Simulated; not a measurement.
# N2CLi2, a composed functional: a self-consistent calculation at fixed positions

Program: an electronic-structure code (development build), plane waves with its own PAW datasets. The cell is strained, with displaced atoms. It was generated, and needn't be a real material.

## Input

Lengths are in Å, energies in eV and positions fractional. Keys for the starting density, mixing and convergence are left out.

```yaml
crystal:
  lattice:
    - [0.017746, 3.795564, 0.048733]
    - [3.67672, 0.017746, 0.085971]
    - [1.746175, 1.84937, -4.250304]
  atoms:
    - { symbol: "N", position: [0.129579, 0.142902, 0.728866] }
    - { symbol: "N", position: [0.84987, 0.873643, 0.267092] }
    - { symbol: C, position: [0.998396, 0.005861, 0.012087] }
    - { symbol: Li, position: [0.749149, 0.25463, 0.482558] }
    - { symbol: Li, position: [0.203288, 0.762542, 0.530574] }
kpoints:
  mp_grid: { grid: [5, 5, 4], shift: [0.5, 0.0, 0.5] }
magnetization:
  spin_polarized: false
scf:
  occupations: { method: fermi_dirac }
  lower_state_search: "off"
hamiltonian:
  pseudopotentials: { kind: paw }
  xc: { exchange: b88, correlation: pbe }
basis:
  ecutwfc: 420
```

## Result

- Free energy: -1434.0616 eV per cell, -286.8123 eV per atom (its zero depends on the PAW datasets)
- Energy extrapolated to zero smearing: -1434.0616 eV per cell
- Valence electrons: 20
- k-points at the start of the run: 50
- Spin: not polarised

Electrons near each atom are the smooth valence density's integral over a sphere (radii in Å: N 1.02, C 1.06, Li 1.40). The spheres may overlap, only waves up to 11 Å⁻¹ are summed, and the values aren't ionic charges.

| Atom | Electrons |
|---|---|
| N 1 | 5.41 |
| N 2 | 5.66 |
| C 3 | 5.77 |
| Li 4 | 3.17 |
| Li 5 | 3.23 |

Long-wave Fourier components of the smooth valence density, as the integral over the cell of the density times exp(-iG·r), in electrons:

| h k l | d, Å | Re | Im |
|---|---|---|---|
| 0 0 1 | 4.313 | -2.68 | 0.02 |
| 1 0 0 | 3.507 | 8.10 | 0.43 |
| 1 0 1 | 3.441 | 7.84 | 0.26 |
| 0 1 0 | 3.438 | 7.74 | -0.37 |
| 0 1 1 | 3.325 | 6.75 | -0.40 |
| 1 1 1 | 2.651 | 4.67 | -0.22 |
| 1 -1 0 | 2.628 | 4.68 | 0.12 |
| 1 0 -1 | 2.321 | -4.00 | -0.22 |
| 0 1 -1 | 2.317 | -2.51 | 0.39 |
| 1 1 0 | 2.312 | 3.95 | 0.33 |
| 1 0 2 | 2.264 | -3.26 | -0.66 |
| 1 -1 1 | 2.260 | 4.21 | 0.37 |
| 1 -1 -1 | 2.229 | 3.59 | 0.91 |
| 0 1 2 | 2.215 | -1.75 | -0.35 |

This state isn't known to be the ground state.
